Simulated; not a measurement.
# Ba2Gd2Cu2Te6, r2SCAN: a self-consistent calculation at fixed positions

Program: an electronic-structure code (development build), plane waves with its own PAW datasets. The cell is a known structure type with other elements put in, at an estimated volume. It was generated, and needn't be a real material.

## Input

Lengths are in Å, energies in eV and positions fractional. Keys for the starting density, mixing and convergence are left out.

```yaml
crystal:
  lattice:
    - [4.347423, 0.0, 0.0]
    - [2.173711, -7.218256, 0.0]
    - [0.0, 0.0, -11.086193]
  atoms:
    - { symbol: Ba, position: [0.74636, 0.50728, 0.75] }
    - { symbol: Ba, position: [0.25364, 0.49272, 0.25] }
    - { symbol: Gd, position: [0.0, 0.0, 0.0] }
    - { symbol: Gd, position: [0.0, 0.0, 0.5] }
    - { symbol: Cu, position: [0.46756, 0.06488, 0.75] }
    - { symbol: Cu, position: [0.53244, 0.93512, 0.25] }
    - { symbol: Te, position: [0.36362, 0.27276, 0.93771] }
    - { symbol: Te, position: [0.63638, 0.72724, 0.43771] }
    - { symbol: Te, position: [0.63638, 0.72724, 0.06229] }
    - { symbol: Te, position: [0.36362, 0.27276, 0.56229] }
    - { symbol: Te, position: [0.06933, 0.86134, 0.75] }
    - { symbol: Te, position: [0.93067, 0.13866, 0.25] }
kpoints:
  mp_grid: { grid: [4, 3, 2], shift: [0.5, 0.5, 0.5] }
magnetization:
  spin_polarized: false
scf:
  occupations: { method: gaussian, width: 0.2441 }
  lower_state_search: standard
hamiltonian:
  pseudopotentials: { kind: paw }
  xc: r2scan
basis:
  ecutwfc: 500
```

## Result

- Free energy: -85853.5057 eV per cell, -7154.4588 eV per atom (its zero depends on the PAW datasets)
- Energy extrapolated to zero smearing: -85853.3596 eV per cell
- Valence electrons: 190
- k-points at the start of the run: 6
- Spin: not polarised

Electrons near each atom are the smooth valence density's integral over a sphere (radii in Å: Ba 1.40, Gd 1.40, Cu 1.40, Te 1.40). The spheres may overlap, only waves up to 11 Å⁻¹ are summed, and the values aren't ionic charges.

| Atom | Electrons |
|---|---|
| Ba 1 | 7.37 |
| Ba 2 | 7.37 |
| Gd 3 | 15.88 |
| Gd 4 | 15.88 |
| Cu 5 | 18.60 |
| Cu 6 | 18.60 |
| Te 7 | 14.30 |
| Te 8 | 14.30 |
| Te 9 | 14.30 |
| Te 10 | 14.30 |
| Te 11 | 14.37 |
| Te 12 | 14.37 |

Long-wave Fourier components of the smooth valence density, as its integral over the cell times exp(-iG·r), in electrons:

| h k l | d, Å | Re | Im |
|---|---|---|---|
| 0 1 0 | 7.218 | 59.5 | 0.00 |
| 0 1 1 | 6.049 | 13.1 | 0.00 |
| 0 1 -1 | 6.049 | -13.1 | 0.00 |
| 0 0 2 | 5.543 | -7.45 | 0.00 |
| 0 1 2 | 4.396 | -12.8 | 0.00 |
| 0 1 -2 | 4.396 | -12.8 | 0.00 |
| 1 0 0 | 4.163 | -15.7 | 0.00 |
| 1 1 0 | 4.163 | -15.7 | 0.00 |
| 1 0 1 | 3.897 | 19.5 | 0.00 |
| 1 0 -1 | 3.897 | -19.5 | 0.00 |
| 1 1 1 | 3.897 | -19.5 | 0.00 |
| 1 1 -1 | 3.897 | 19.5 | 0.00 |
| 0 2 0 | 3.609 | 8.98 | 0.00 |
| 0 2 1 | 3.432 | -2.14 | 0.00 |

This state isn't known to be the ground state.
